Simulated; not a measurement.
# Si6Mo10, PBEsol: a self-consistent calculation at fixed positions

Program: an electronic-structure code (development build), plane waves with its own PAW datasets. The cell is strained, with displaced atoms. It was generated, and needn't be a real material.

## Input

Lengths are in Å, energies in eV and positions fractional. Keys for the starting density, mixing and convergence are left out.

```yaml
crystal:
  lattice:
    - [0.024317, -0.042198, 4.834317]
    - [4.713587, -4.776092, 2.482451]
    - [4.699939, 4.786761, -2.43471]
  atoms:
    - { symbol: Si, position: [0.246332, 0.997153, 0.993888] }
    - { symbol: Si, position: [0.757947, 0.010361, 0.987241] }
    - { symbol: Mo, position: [0.734276, 0.494486, 0.498101] }
    - { symbol: Mo, position: [0.240491, 0.503706, 0.497261] }
    - { symbol: Si, position: [0.676381, 0.497561, 0.822013] }
    - { symbol: Si, position: [0.138225, 0.173738, 0.486909] }
    - { symbol: Si, position: [0.328643, 0.478567, 0.15177] }
    - { symbol: Si, position: [0.803934, 0.848427, 0.519139] }
    - { symbol: Mo, position: [0.214236, 0.850183, 0.281465] }
    - { symbol: Mo, position: [0.073073, 0.681112, 0.850329] }
    - { symbol: Mo, position: [0.776179, 0.14834, 0.705001] }
    - { symbol: Mo, position: [0.926152, 0.284662, 0.132721] }
    - { symbol: Mo, position: [0.295184, 0.300879, 0.865231] }
    - { symbol: Mo, position: [0.436099, 0.857876, 0.712694] }
    - { symbol: Mo, position: [0.737445, 0.715788, 0.18166] }
    - { symbol: Mo, position: [0.581847, 0.117905, 0.270762] }
kpoints:
  mp_grid: { grid: [4, 3, 3], shift: [0.5, 0.5, 0.0] }
magnetization:
  spin_polarized: false
scf:
  occupations: { method: fermi_dirac }
  lower_state_search: "off"
hamiltonian:
  pseudopotentials: { kind: paw }
  xc: pbesol
basis:
  ecutwfc: 420
```

## Result

- Free energy: -52708.3853 eV per cell, -3294.2741 eV per atom (its zero depends on the PAW datasets)
- Energy extrapolated to zero smearing: -52708.2187 eV per cell
- Valence electrons: 164
- k-points at the start of the run: 18
- Spin: not polarised

Electrons near each atom are the smooth valence density's integral over a sphere (radii in Å: Si 1.40, Mo 1.40). The spheres may overlap, only waves up to 11 Å⁻¹ are summed, and the values aren't ionic charges.

| Atom | Electrons |
|---|---|
| Si 1 | 4.58 |
| Si 2 | 4.72 |
| Mo 3 | 13.29 |
| Mo 4 | 13.19 |
| Si 5 | 4.10 |
| Si 6 | 3.95 |
| Si 7 | 4.19 |
| Si 8 | 4.19 |
| Mo 9 | 13.01 |
| Mo 10 | 13.05 |
| Mo 11 | 13.12 |
| Mo 12 | 13.10 |
| Mo 13 | 13.21 |
| Mo 14 | 13.02 |
| Mo 15 | 12.97 |
| Mo 16 | 13.12 |

Long-wave Fourier components of the smooth valence density, as its integral over the cell times exp(-iG·r), in electrons:

| h k l | d, Å | Re | Im |
|---|---|---|---|
| 0 0 1 | 6.701 | -2.91 | -1.22 |
| 0 1 0 | 6.685 | -4.22 | -0.15 |
| 0 1 -1 | 4.760 | 6.07 | -0.78 |
| 0 1 1 | 4.707 | 10.8 | -7.39 |
| 1 1 -1 | 4.340 | 0.05 | 1.91 |
| 1 1 0 | 4.318 | -1.92 | 3.70 |
| 1 0 -1 | 4.282 | -0.05 | -1.31 |
| 1 0 0 | 4.280 | 0.15 | 2.00 |
| 0 0 2 | 3.351 | -19.8 | -0.80 |
| 0 2 0 | 3.343 | -12.6 | -0.86 |
| 1 2 -1 | 3.221 | -17.0 | -3.53 |
| 1 1 -2 | 3.210 | 18.7 | 1.90 |
| 1 2 0 | 3.204 | 13.0 | -4.83 |
| 1 1 1 | 3.182 | -15.5 | 3.19 |

This state isn't known to be the ground state.
